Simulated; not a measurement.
# CuS2Cr, PBE: a self-consistent calculation at fixed positions

Program: an electronic-structure code (development build), plane waves with its own PAW datasets. The cell is a known structure type with other elements put in, then strained and with its atoms displaced. It was generated, and needn't be a real material.

## Input

Lengths are in Å, energies in eV and positions fractional. Keys for the starting density, mixing and convergence are left out.

```yaml
crystal:
  lattice:
    - [3.589106, -0.061462, -0.028393]
    - [-1.847781, 3.048615, -0.00744]
    - [-0.018944, -2.059812, 6.672602]
  atoms:
    - { symbol: Cu, position: [0.965672, 0.990547, 0.001615] }
    - { symbol: S, position: [0.078597, 0.216342, 0.333955] }
    - { symbol: S, position: [0.889808, 0.763284, 0.678579] }
    - { symbol: Cr, position: [0.510185, 0.977652, 0.512997] }
kpoints:
  mp_grid: { grid: [6, 6, 3], shift: [0.0, 0.0, 0.0] }
magnetization:
  spin_polarized: false
scf:
  occupations: { method: cold, width: 0.09 }
  lower_state_search: "off"
hamiltonian:
  pseudopotentials: { kind: paw }
  xc: pbe
basis:
  ecutwfc: 420
```

## Result

- Free energy: -11807.5962 eV per cell, -2951.8990 eV per atom (its zero depends on the PAW datasets)
- Energy extrapolated to zero smearing: -11807.5940 eV per cell
- Valence electrons: 45
- k-points at the start of the run: 56
- Spin: not polarised

Electrons near each atom are the smooth valence density's integral over a sphere (radii in Å: Cu 1.40, S 1.32, Cr 1.40). The spheres may overlap, only waves up to 11 Å⁻¹ are summed, and the values aren't ionic charges.

| Atom | Electrons |
|---|---|
| Cu 1 | 18.53 |
| S 2 | 5.54 |
| S 3 | 5.60 |
| Cr 4 | 13.78 |

Long-wave Fourier components of the smooth valence density, as the integral over the cell of the density times exp(-iG·r), in electrons:

| h k l | d, Å | Re | Im |
|---|---|---|---|
| 0 0 1 | 6.657 | 0.42 | 1.04 |
| 0 0 2 | 3.329 | 21.5 | -1.64 |
| 1 -1 0 | 3.097 | 8.91 | 4.39 |
| 1 0 0 | 2.993 | 9.13 | 4.16 |
| 0 1 -1 | 2.989 | 9.51 | -0.64 |
| 1 -1 1 | 2.982 | 25.1 | -0.55 |
| 1 0 -1 | 2.923 | 23.7 | 3.42 |
| 0 1 0 | 2.876 | 24.0 | 2.19 |
| 1 -1 -1 | 2.661 | 18.1 | 0.86 |
| 0 1 -2 | 2.599 | 18.1 | 3.12 |
| 1 0 1 | 2.570 | 18.1 | 1.30 |
| 1 -1 2 | 2.457 | 2.14 | 4.83 |
| 1 0 -2 | 2.443 | 1.75 | 1.72 |
| 0 1 1 | 2.390 | 2.16 | 0.11 |

This state isn't known to be the ground state. Spin polarisation was switched off, and a magnetic state may lie much lower.
